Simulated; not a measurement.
# Zr2K2Te2, a composed functional: a self-consistent calculation at fixed positions

Program: an electronic-structure code (development build), plane waves with its own PAW datasets. The cell is a known structure type with other elements put in, then strained and with its atoms displaced. It was generated, and needn't be a real material.

## Input

Lengths are in Å, energies in eV and positions fractional. Keys for the starting density, mixing and convergence are left out.

```yaml
crystal:
  lattice:
    - [2.294154, 3.994156, -0.077805]
    - [-2.289256, 3.991329, 0.019804]
    - [-0.217761, -0.074707, 10.493712]
  atoms:
    - { symbol: Zr, position: [0.403408, 0.323855, 0.743692] }
    - { symbol: Zr, position: [0.697185, 0.663685, 0.254292] }
    - { symbol: K, position: [0.988796, 0.990684, 0.995616] }
    - { symbol: K, position: [0.043969, 0.022704, 0.495639] }
    - { symbol: Te, position: [0.317891, 0.382835, 0.264886] }
    - { symbol: Te, position: [0.717806, 0.608941, 0.747337] }
kpoints:
  mp_grid: { grid: [5, 5, 2], shift: [0.5, 0.5, 0.5] }
magnetization:
  spin_polarized: false
scf:
  occupations: { method: fermi_dirac }
  lower_state_search: "off"
hamiltonian:
  pseudopotentials: { kind: paw }
  xc: { exchange: r2scan, correlation: pbe }
basis:
  ecutwfc: 500
```

## Result

- Free energy: -25460.9375 eV per cell, -4243.4896 eV per atom (its zero depends on the PAW datasets)
- Energy extrapolated to zero smearing: -25460.8068 eV per cell
- Valence electrons: 74
- k-points at the start of the run: 25
- Spin: not polarised

Electrons near each atom are the smooth valence density's integral over a sphere (radii in Å: Zr 1.40, K 1.40, Te 1.40). The spheres may overlap, only waves up to 11 Å⁻¹ are summed, and the values aren't ionic charges.

| Atom | Electrons |
|---|---|
| Zr 1 | 10.31 |
| Zr 2 | 10.27 |
| K 3 | 7.86 |
| K 4 | 7.88 |
| Te 5 | 14.50 |
| Te 6 | 14.52 |

Long-wave Fourier components of the smooth valence density, as its integral over the cell times exp(-iG·r), in electrons:

| h k l | d, Å | Re | Im |
|---|---|---|---|
| 0 0 1 | 10.486 | -2.42 | 0.06 |
| 0 0 2 | 5.243 | -30.1 | 2.58 |
| 1 1 0 | 3.992 | -3.23 | 0.80 |
| 1 0 0 | 3.974 | -4.00 | 2.51 |
| 0 1 0 | 3.972 | -12.9 | -1.27 |
| 1 0 -1 | 3.771 | 10.9 | 4.17 |
| 0 1 1 | 3.751 | -0.31 | 1.95 |
| 1 1 -1 | 3.749 | -6.32 | 0.22 |
| 1 1 1 | 3.713 | 8.38 | 4.21 |
| 0 1 -1 | 3.679 | 2.74 | 1.75 |
| 1 0 1 | 3.664 | -8.82 | 1.36 |
| 0 0 3 | 3.495 | 4.85 | -0.38 |
| 1 0 -2 | 3.236 | 22.4 | -4.51 |
| 0 1 2 | 3.212 | 32.5 | -0.44 |

This state isn't known to be the ground state.
